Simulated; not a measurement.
# Sm2Ru5Ga9, r2SCAN: a self-consistent calculation at fixed positions

Program: an electronic-structure code (development build), plane waves with its own PAW datasets. The cell is strained, with displaced atoms. It was generated, and needn't be a real material.

## Input

Lengths are in Å, energies in eV and positions fractional. Keys for the starting density, mixing and convergence are left out.

```yaml
crystal:
  lattice:
    - [0.057481, 6.11102, -0.09276]
    - [5.897596, 0.057481, 0.087861]
    - [2.881173, 3.185988, -6.441373]
  atoms:
    - { symbol: Sm, position: [0.495644, 0.002229, 0.000234] }
    - { symbol: Sm, position: [0.00073, 0.471835, 0.013349] }
    - { symbol: Ru, position: [0.170077, 0.168319, 0.662229] }
    - { symbol: Ru, position: [0.818056, 0.816047, 0.354566] }
    - { symbol: Ru, position: [0.739069, 0.25859, 0.477437] }
    - { symbol: Ru, position: [0.268375, 0.760292, 0.498707] }
    - { symbol: Ru, position: [0.498583, 0.514668, 0.00166] }
    - { symbol: Ga, position: [0.438032, 0.440495, 0.707833] }
    - { symbol: Ga, position: [0.419745, 0.867854, 0.705383] }
    - { symbol: Ga, position: [0.838814, 0.832178, 0.719658] }
    - { symbol: Ga, position: [0.861388, 0.454681, 0.70047] }
    - { symbol: Ga, position: [0.560409, 0.154487, 0.3009] }
    - { symbol: Ga, position: [0.521156, 0.536947, 0.323438] }
    - { symbol: Ga, position: [0.143397, 0.561783, 0.298445] }
    - { symbol: Ga, position: [0.14315, 0.156677, 0.301495] }
    - { symbol: Ga, position: [0.008348, 0.997276, 0.997703] }
kpoints:
  mp_grid: { grid: [4, 4, 3], shift: [0.5, 0.5, 0.5] }
magnetization:
  spin_polarized: false
scf:
  occupations: { method: gaussian, width: 0.0796 }
  lower_state_search: standard
hamiltonian:
  pseudopotentials: { kind: paw }
  xc: r2scan
basis:
  ecutwfc: 500
```

## Result

- Free energy: -80077.3823 eV per cell, -5004.8364 eV per atom (its zero depends on the PAW datasets)
- Energy extrapolated to zero smearing: -80077.3576 eV per cell
- Valence electrons: 229
- k-points at the start of the run: 24
- Spin: not polarised

Electrons near each atom are the smooth valence density's integral over a sphere (radii in Å: Sm 1.40, Ru 1.40, Ga 1.40). The spheres may overlap, only waves up to 11 Å⁻¹ are summed, and the values aren't ionic charges.

| Atom | Electrons |
|---|---|
| Sm 1 | 13.93 |
| Sm 2 | 13.97 |
| Ru 3 | 15.54 |
| Ru 4 | 15.32 |
| Ru 5 | 15.56 |
| Ru 6 | 15.58 |
| Ru 7 | 15.57 |
| Ga 8 | 12.66 |
| Ga 9 | 12.75 |
| Ga 10 | 12.60 |
| Ga 11 | 12.63 |
| Ga 12 | 12.86 |
| Ga 13 | 12.91 |
| Ga 14 | 12.73 |
| Ga 15 | 12.63 |
| Ga 16 | 12.76 |

Long-wave Fourier components of the smooth valence density, as its integral over the cell times exp(-iG·r), in electrons:

| h k l | d, Å | Re | Im |
|---|---|---|---|
| 0 0 1 | 6.434 | -19.6 | -1.12 |
| 1 0 1 | 5.586 | 1.28 | -0.37 |
| 1 0 0 | 5.452 | -7.47 | -4.20 |
| 0 1 0 | 5.422 | -6.84 | -1.42 |
| 0 1 1 | 5.299 | -6.20 | 1.82 |
| 1 1 1 | 4.284 | 9.09 | -5.62 |
| 1 -1 0 | 4.200 | 5.75 | -0.57 |
| 1 -1 1 | 3.589 | 12.4 | 6.75 |
| 1 1 2 | 3.566 | 8.48 | 0.31 |
| 1 1 0 | 3.566 | 7.31 | -3.11 |
| 1 0 2 | 3.563 | -11.1 | -1.58 |
| 0 1 -1 | 3.520 | 3.95 | -3.18 |
| 1 0 -1 | 3.460 | 0.12 | -0.80 |
| 1 -1 -1 | 3.450 | 5.39 | -0.26 |

This state isn't known to be the ground state.
